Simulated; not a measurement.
# Sr2B4Ir4, r2SCAN: a self-consistent calculation at fixed positions

Program: an electronic-structure code (development build), plane waves with its own PAW datasets. The cell is a slab in vacuum. It was generated, and needn't be a real material.

## Input

Lengths are in Å, energies in eV and positions fractional. Keys for the starting density, mixing and convergence are left out.

```yaml
crystal:
  lattice:
    - [5.616403, 0.0, 0.0]
    - [-2.34069, -5.084977, 0.0]
    - [0.0, 0.0, 13.946105]
  atoms:
    - { symbol: Sr, position: [0.560556, 0.543863, 0.333176] }
    - { symbol: Sr, position: [0.076107, 0.54147, 0.141319] }
    - { symbol: B, position: [0.248382, 0.909438, 0.350246] }
    - { symbol: B, position: [0.903017, 0.23214, 0.345258] }
    - { symbol: B, position: [0.374743, 0.229366, 0.151903] }
    - { symbol: B, position: [0.763697, 0.909162, 0.14327] }
    - { symbol: Ir, position: [0.062603, 0.042195, 0.231566] }
    - { symbol: Ir, position: [0.577965, 0.556946, 0.058325] }
    - { symbol: Ir, position: [0.582147, 0.053497, 0.24627] }
    - { symbol: Ir, position: [0.576533, 0.071311, 0.044568] }
kpoints:
  mp_grid: { grid: [4, 4, 1], shift: [0.0, 0.0, 0.0] }
magnetization:
  spin_polarized: false
scf:
  occupations: { method: fermi_dirac, width: 0.1217 }
  lower_state_search: "off"
hamiltonian:
  pseudopotentials: { kind: paw }
  xc: r2scan
basis:
  ecutwfc: 500
```

## Result

- Free energy: -55527.8717 eV per cell, -5552.7872 eV per atom (its zero depends on the PAW datasets)
- Energy extrapolated to zero smearing: -55527.7537 eV per cell
- Valence electrons: 100
- k-points at the start of the run: 10
- Spin: not polarised

Electrons near each atom are the smooth valence density's integral over a sphere (radii in Å: Sr 1.40, B 1.15, Ir 1.40). The spheres may overlap, only waves up to 11 Å⁻¹ are summed, and the values aren't ionic charges.

| Atom | Electrons |
|---|---|
| Sr 1 | 8.01 |
| Sr 2 | 8.11 |
| B 3 | 2.37 |
| B 4 | 2.42 |
| B 5 | 3.10 |
| B 6 | 3.27 |
| Ir 7 | 16.49 |
| Ir 8 | 16.00 |
| Ir 9 | 16.29 |
| Ir 10 | 15.90 |

Long-wave Fourier components of the smooth valence density, as its integral over the cell times exp(-iG·r), in electrons:

| h k l | d, Å | Re | Im |
|---|---|---|---|
| 0 0 1 | 13.946 | 35.2 | -68.5 |
| 0 0 2 | 6.973 | -14.9 | -23.8 |
| 1 0 0 | 5.102 | -23.6 | 13.5 |
| 0 1 0 | 5.085 | 16.6 | -7.67 |
| 1 0 1 | 4.791 | -11.4 | 16.8 |
| 1 0 -1 | 4.791 | -21.6 | 1.97 |
| 0 1 1 | 4.777 | -5.90 | -18.6 |
| 0 1 -1 | 4.777 | 7.37 | 15.6 |
| 1 -1 0 | 4.721 | 0.45 | 0.26 |
| 0 0 3 | 4.649 | 10.4 | -2.01 |
| 1 -1 1 | 4.472 | -2.90 | -2.05 |
| 1 -1 -1 | 4.472 | -4.38 | 2.05 |
| 1 0 2 | 4.117 | -13.4 | 11.0 |
| 1 0 -2 | 4.117 | -19.3 | 3.74 |

This state isn't known to be the ground state.
